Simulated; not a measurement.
# Hf4Cd2As4, a composed functional: a self-consistent calculation at fixed positions

Program: an electronic-structure code (development build), plane waves with its own PAW datasets. The cell is a known structure type with other elements put in, at an estimated volume, with no exact symmetry. It was generated, and needn't be a real material.

## Input

Lengths are in Å, energies in eV and positions fractional. Keys for the starting density, mixing and convergence are left out.

```yaml
crystal:
  lattice:
    - [4.25488331, -0.00033279, -0.00047078]
    - [2.12807274, -8.05881573, -0.00106229]
    - [0.00082589, -0.00076501, -7.46208621]
  atoms:
    - { symbol: Hf, position: [0.293617, 0.402899, 0.393578] }
    - { symbol: Hf, position: [0.718596, 0.593296, 0.896891] }
    - { symbol: Hf, position: [0.444778, 0.075375, 0.726846] }
    - { symbol: Hf, position: [0.527481, 0.932971, 0.233219] }
    - { symbol: Cd, position: [0.099128, 0.808246, 0.581624] }
    - { symbol: Cd, position: [0.914589, 0.19105, 0.079802] }
    - { symbol: As, position: [0.057575, 0.881077, 0.939053] }
    - { symbol: As, position: [0.94886, 0.119025, 0.432232] }
    - { symbol: As, position: [0.335006, 0.336597, 0.002517] }
    - { symbol: As, position: [0.660751, 0.650262, 0.508412] }
kpoints:
  mp_grid: { grid: [5, 3, 3], shift: [0.5, 0.0, 0.0] }
magnetization:
  spin_polarized: false
scf:
  occupations: { method: methfessel_paxton, width: 0.0373 }
  lower_state_search: "off"
hamiltonian:
  pseudopotentials: { kind: paw }
  xc: { exchange: { b88: 0.4, slater: 0.6 }, correlation: lyp }
basis:
  ecutwfc: 420
```

## Result

- Free energy: -97547.0555 eV per cell, -9754.7055 eV per atom (its zero depends on the PAW datasets)
- Energy extrapolated to zero smearing: -97547.0557 eV per cell
- Valence electrons: 204
- k-points at the start of the run: 23
- Spin: not polarised

Electrons near each atom are the smooth valence density's integral over a sphere (radii in Å: Hf 1.40, Cd 1.40, As 1.40). The spheres may overlap, only waves up to 11 Å⁻¹ are summed, and the values aren't ionic charges.

| Atom | Electrons |
|---|---|
| Hf 1 | 23.63 |
| Hf 2 | 23.61 |
| Hf 3 | 23.70 |
| Hf 4 | 23.71 |
| Cd 5 | 18.95 |
| Cd 6 | 19.00 |
| As 7 | 14.03 |
| As 8 | 14.06 |
| As 9 | 14.18 |
| As 10 | 14.14 |

Long-wave Fourier components of the smooth valence density, as its integral over the cell times exp(-iG·r), in electrons:

| h k l | d, Å | Re | Im |
|---|---|---|---|
| 0 1 0 | 8.059 | 22.2 | -2.25 |
| 0 0 1 | 7.462 | -0.31 | -0.36 |
| 0 1 1 | 5.476 | -19.7 | -12.5 |
| 0 1 -1 | 5.475 | 19.6 | -10.2 |
| 1 1 0 | 4.114 | -17.0 | -4.14 |
| 1 0 0 | 4.114 | -12.3 | -4.87 |
| 0 2 0 | 4.029 | 9.24 | -1.83 |
| 0 0 2 | 3.731 | 26.4 | 17.0 |
| 1 1 1 | 3.603 | 2.20 | -16.8 |
| 1 0 1 | 3.603 | -0.08 | 20.0 |
| 1 1 -1 | 3.602 | -4.92 | -15.2 |
| 1 0 -1 | 3.602 | 5.46 | 18.1 |
| 0 2 1 | 3.546 | 32.2 | -2.47 |
| 0 2 -1 | 3.545 | -34.6 | 0.52 |

This state isn't known to be the ground state.
